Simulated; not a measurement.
# Eu2O2, a composed functional: a self-consistent calculation at fixed positions

Program: an electronic-structure code (development build), plane waves with its own PAW datasets. The cell is strained, with displaced atoms. It was generated, and needn't be a real material.

## Input

Lengths are in Å, energies in eV and positions fractional. Keys for the starting density, mixing and convergence are left out.

```yaml
crystal:
  lattice:
    - [-2.712029, 5.15057, 2.517701]
    - [2.668814, -0.045607, 2.565698]
    - [2.659711, 2.567378, -0.036505]
  atoms:
    - { symbol: Eu, position: [0.988576, 0.106005, 0.947306], spin: 7.0 }
    - { symbol: Eu, position: [0.525051, 0.479204, 0.912412], spin: 7.0 }
    - { symbol: O, position: [0.173167, 0.735474, 0.518091] }
    - { symbol: O, position: [0.765593, 0.307756, 0.429008] }
kpoints:
  mp_grid: { grid: [2, 4, 4], shift: [0, 0, 0] }
magnetization:
  spin_polarized: true
scf:
  occupations: { method: cold, width: 0.026 }
  lower_state_search: full
hamiltonian:
  pseudopotentials: { kind: paw }
  xc: { preset: r2scan0, exx: 0.081 }
basis:
  ecutwfc: 500
```

## Result

The hybrid ran on the mesh above. Its free energy and density were then corrected to a 3×6×6 mesh, by adding the change that an r2SCAN run showed between the two meshes.

- Free energy: -18701.4202 eV per cell, -4675.3550 eV per atom (its zero depends on the PAW datasets)
- Valence electrons: 46
- Spin: collinear
- Total spin moment of the cell: about 14.0 μB

Electrons near each atom are the smooth valence density's integral over a sphere (radii in Å: Eu 1.40, O 0.95). The spheres may overlap, only waves up to 11 Å⁻¹ are summed, and the values aren't ionic charges. The spin moments are the program's own, from other spheres that don't overlap.

| Atom | Electrons | Spin moment, μB |
|---|---|---|
| Eu 1 | 15.02 | 6.34 |
| Eu 2 | 14.89 | 6.75 |
| O 3 | 5.67 | -0.10 |
| O 4 | 5.68 | -0.10 |

Long-wave Fourier components of the smooth valence density, as its integral over the cell times exp(-iG·r), in electrons:

| h k l | d, Å | Re | Im |
|---|---|---|---|
| 1 0 0 | 6.008 | 3.42 | 3.90 |
| 0 1 1 | 3.182 | 1.22 | -9.88 |
| 1 0 1 | 3.135 | -0.14 | 0.06 |
| 0 1 0 | 3.132 | -4.20 | -7.26 |
| 1 -1 0 | 3.043 | 8.08 | 0.86 |
| 0 0 1 | 3.029 | 9.00 | 6.88 |
| 2 0 0 | 3.004 | 11.9 | -4.52 |
| 1 1 1 | 2.972 | 9.16 | 0.43 |
| 1 -1 -1 | 2.675 | 21.9 | -1.78 |
| 2 0 1 | 2.582 | 22.5 | 9.99 |
| 1 1 0 | 2.571 | 22.6 | -4.48 |
| 2 -1 0 | 2.429 | -4.02 | 7.80 |
| 1 0 -1 | 2.414 | -2.53 | 3.03 |
| 2 1 1 | 2.337 | -3.06 | -5.62 |

This state isn't known to be the ground state.
